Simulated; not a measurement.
# Eu2Se6Ti2, a composed functional: a self-consistent calculation at fixed positions

Program: an electronic-structure code (development build), plane waves with its own PAW datasets. The cell is a known structure type with other elements put in, then strained and with its atoms displaced. It was generated, and needn't be a real material.

## Input

Lengths are in Å, energies in eV and positions fractional. Keys for the starting density, mixing and convergence are left out.

```yaml
crystal:
  lattice:
    - [6.88487, -0.011971, 0.023928]
    - [-3.452802, 6.01052, -0.142251]
    - [0.020458, -0.128626, 5.809276]
  atoms:
    - { symbol: Eu, position: [0.644135, 0.315819, 0.240105] }
    - { symbol: Eu, position: [0.348273, 0.677279, 0.722741] }
    - { symbol: Se, position: [0.201339, 0.82857, 0.286878] }
    - { symbol: Se, position: [0.322407, 0.165824, 0.710772] }
    - { symbol: Se, position: [0.190235, 0.34202, 0.256198] }
    - { symbol: Se, position: [0.819206, 0.172709, 0.741241] }
    - { symbol: Se, position: [0.673549, 0.838536, 0.251378] }
    - { symbol: Se, position: [0.822512, 0.66022, 0.7647] }
    - { symbol: Ti, position: [0.011452, 0.026475, 0.502766] }
    - { symbol: Ti, position: [0.007401, 0.994781, 0.011975] }
kpoints:
  mp_grid: { grid: [3, 3, 3], shift: [0.5, 0.5, 0.5] }
magnetization:
  spin_polarized: false
scf:
  occupations: { method: fermi_dirac }
  lower_state_search: standard
hamiltonian:
  pseudopotentials: { kind: paw }
  xc: { exchange: r2scan, correlation: pbe }
basis:
  ecutwfc: 500
```

## Result

- Free energy: -55432.4954 eV per cell, -5543.2495 eV per atom (its zero depends on the PAW datasets)
- Energy extrapolated to zero smearing: -55432.3437 eV per cell
- Valence electrons: 154
- k-points at the start of the run: 14
- Spin: not polarised

Electrons near each atom are the smooth valence density's integral over a sphere (radii in Å: Eu 1.40, Se 1.40, Ti 1.40). The spheres may overlap, only waves up to 11 Å⁻¹ are summed, and the values aren't ionic charges.

| Atom | Electrons |
|---|---|
| Eu 1 | 14.51 |
| Eu 2 | 14.51 |
| Se 3 | 15.15 |
| Se 4 | 15.34 |
| Se 5 | 15.25 |
| Se 6 | 15.16 |
| Se 7 | 15.23 |
| Se 8 | 15.16 |
| Ti 9 | 11.36 |
| Ti 10 | 11.01 |

Long-wave Fourier components of the smooth valence density, as its integral over the cell times exp(-iG·r), in electrons:

| h k l | d, Å | Re | Im |
|---|---|---|---|
| 0 1 0 | 6.000 | 21.4 | -1.74 |
| 1 -1 0 | 5.980 | 19.6 | 1.14 |
| 1 0 0 | 5.963 | 12.7 | -2.90 |
| 0 0 1 | 5.805 | -8.50 | -0.88 |
| 0 1 -1 | 4.266 | -4.19 | 2.56 |
| 1 -1 1 | 4.224 | 4.39 | -1.27 |
| 1 0 -1 | 4.193 | 6.94 | 5.94 |
| 1 0 1 | 4.127 | -4.36 | 12.1 |
| 1 -1 -1 | 4.109 | -1.19 | -1.43 |
| 0 1 1 | 4.084 | -1.94 | 0.10 |
| 1 -2 0 | 3.464 | 13.8 | 3.70 |
| 1 1 0 | 3.454 | 12.9 | -1.51 |
| 2 -1 0 | 3.442 | 14.4 | -0.09 |
| 1 -2 1 | 3.030 | 2.17 | -4.97 |

This state isn't known to be the ground state.
